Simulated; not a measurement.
# AuEu3O6, PBE: a self-consistent calculation at fixed positions

Program: an electronic-structure code (development build), plane waves with its own PAW datasets. The cell is strained, with displaced atoms. It was generated, and needn't be a real material.

## Input

Lengths are in Å, energies in eV and positions fractional. Keys for the starting density, mixing and convergence are left out.

```yaml
crystal:
  lattice:
    - [3.722382, 0.002414, 0.01518]
    - [-0.085899, 5.671884, 0.018289]
    - [-1.564955, -0.107989, 7.027139]
  atoms:
    - { symbol: Au, position: [0.996697, 0.994773, 0.995196] }
    - { symbol: Eu, position: [0.394415, 0.48428, 0.240023] }
    - { symbol: Eu, position: [0.620523, 0.519862, 0.761301] }
    - { symbol: O, position: [0.159706, 0.300049, 0.884947] }
    - { symbol: O, position: [0.845495, 0.695004, 0.116997] }
    - { symbol: O, position: [0.48854, 0.747563, 0.477613] }
    - { symbol: O, position: [0.528633, 0.25383, 0.519693] }
    - { symbol: O, position: [0.148459, 0.799391, 0.796112] }
    - { symbol: O, position: [0.872102, 0.206251, 0.19609] }
    - { symbol: Eu, position: [0.007824, 0.001816, 0.50727] }
kpoints:
  mp_grid: { grid: [5, 3, 3], shift: [0.0, 0.5, 0.5] }
magnetization:
  spin_polarized: false
scf:
  occupations: { method: fermi_dirac }
  lower_state_search: "off"
hamiltonian:
  pseudopotentials: { kind: paw }
  xc: pbe
basis:
  ecutwfc: 420
```

## Result

- Free energy: -42843.5478 eV per cell, -4284.3548 eV per atom (its zero depends on the PAW datasets)
- Energy extrapolated to zero smearing: -42842.4211 eV per cell
- Valence electrons: 106
- k-points at the start of the run: 23
- Spin: not polarised

Electrons near each atom are the smooth valence density's integral over a sphere (radii in Å: Au 1.40, Eu 1.40, O 0.95). The spheres may overlap, only waves up to 11 Å⁻¹ are summed, and the values aren't ionic charges.

| Atom | Electrons |
|---|---|
| Au 1 | 18.15 |
| Eu 2 | 14.78 |
| Eu 3 | 14.76 |
| O 4 | 5.61 |
| O 5 | 5.62 |
| O 6 | 5.67 |
| O 7 | 5.67 |
| O 8 | 5.67 |
| O 9 | 5.64 |
| Eu 10 | 14.76 |

Long-wave Fourier components of the smooth valence density, as its integral over the cell times exp(-iG·r), in electrons:

| h k l | d, Å | Re | Im |
|---|---|---|---|
| 0 0 1 | 7.034 | 4.97 | 1.12 |
| 0 1 0 | 5.672 | 1.88 | 0.61 |
| 0 1 -1 | 4.441 | 3.57 | -1.04 |
| 0 1 1 | 4.390 | -5.20 | 1.70 |
| 1 0 0 | 3.636 | 9.35 | 0.57 |
| 1 0 -1 | 3.554 | 18.7 | -0.79 |
| 0 0 2 | 3.517 | 4.99 | -0.28 |
| 1 -1 0 | 3.085 | 37.5 | -0.96 |
| 1 1 0 | 3.038 | 35.3 | -1.51 |
| 1 -1 -1 | 3.026 | -8.08 | 0.13 |
| 0 1 -2 | 3.005 | 36.8 | -0.14 |
| 1 1 -1 | 2.998 | -13.5 | 0.48 |
| 1 0 1 | 2.981 | 14.2 | 1.26 |
| 0 1 2 | 2.973 | 37.9 | -0.52 |

This state isn't known to be the ground state.
